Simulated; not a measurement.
# Pt2F8, PBEsol: a self-consistent calculation at fixed positions

Program: an electronic-structure code (development build), plane waves with its own PAW datasets. The cell is strained, with displaced atoms. It was generated, and needn't be a real material.

## Input

Lengths are in Å, energies in eV and positions fractional. Keys for the starting density, mixing and convergence are left out.

```yaml
crystal:
  lattice:
    - [-0.02829, 4.664159, 2.918369]
    - [0.034698, -4.640574, 2.880035]
    - [4.715589, -0.044325, -2.893823]
  atoms:
    - { symbol: Pt, position: [0.958235, 0.979668, 0.987807] }
    - { symbol: Pt, position: [0.754695, 0.222488, 0.466289] }
    - { symbol: F, position: [0.229913, 0.007574, 0.272457] }
    - { symbol: F, position: [0.679127, 0.932544, 0.664953] }
    - { symbol: F, position: [0.724417, 0.922736, 0.154588] }
    - { symbol: F, position: [0.70404, 0.468407, 0.742512] }
    - { symbol: F, position: [0.768975, 0.53829, 0.364441] }
    - { symbol: F, position: [0.151657, 0.400806, 0.674602] }
    - { symbol: F, position: [0.218159, 0.425679, 0.202588] }
    - { symbol: F, position: [0.22074, 0.073159, 0.811807] }
kpoints:
  mp_grid: { grid: [4, 4, 4], shift: [0.0, 0.0, 0.0] }
magnetization:
  spin_polarized: false
scf:
  occupations: { method: methfessel_paxton, width: 0.0425 }
  lower_state_search: "off"
hamiltonian:
  pseudopotentials: { kind: paw }
  xc: pbesol
basis:
  ecutwfc: 420
```

## Result

- Free energy: -31157.9044 eV per cell, -3115.7904 eV per atom (its zero depends on the PAW datasets)
- Energy extrapolated to zero smearing: -31157.9044 eV per cell
- Valence electrons: 92
- k-points at the start of the run: 36
- Spin: not polarised

Electrons near each atom are the smooth valence density's integral over a sphere (radii in Å: Pt 1.40, F 0.96). The spheres may overlap, only waves up to 11 Å⁻¹ are summed, and the values aren't ionic charges.

| Atom | Electrons |
|---|---|
| Pt 1 | 18.35 |
| Pt 2 | 17.55 |
| F 3 | 6.83 |
| F 4 | 6.76 |
| F 5 | 6.90 |
| F 6 | 6.67 |
| F 7 | 6.63 |
| F 8 | 6.76 |
| F 9 | 6.61 |
| F 10 | 6.67 |

Long-wave Fourier components of the smooth valence density, as the integral over the cell of the density times exp(-iG·r), in electrons:

| h k l | d, Å | Re | Im |
|---|---|---|---|
| 0 0 1 | 4.718 | -3.39 | -0.87 |
| 1 -1 0 | 4.652 | 9.92 | 5.41 |
| 1 0 -1 | 4.386 | 12.3 | -13.9 |
| 0 1 0 | 4.367 | 15.8 | -15.5 |
| 1 0 0 | 4.367 | 15.6 | 17.3 |
| 0 1 -1 | 4.334 | 15.1 | 14.5 |
| 1 -1 -1 | 3.336 | 24.4 | -0.95 |
| 1 -1 1 | 3.290 | 24.5 | 3.86 |
| 1 1 -1 | 2.899 | -1.82 | 7.31 |
| 1 0 -2 | 2.660 | 9.44 | 13.5 |
| 0 1 1 | 2.659 | 15.2 | 9.01 |
| 1 0 1 | 2.647 | 7.86 | -11.1 |
| 2 -1 -1 | 2.643 | 8.04 | 8.73 |
| 0 1 -2 | 2.637 | 5.98 | -2.81 |

This state isn't known to be the ground state.
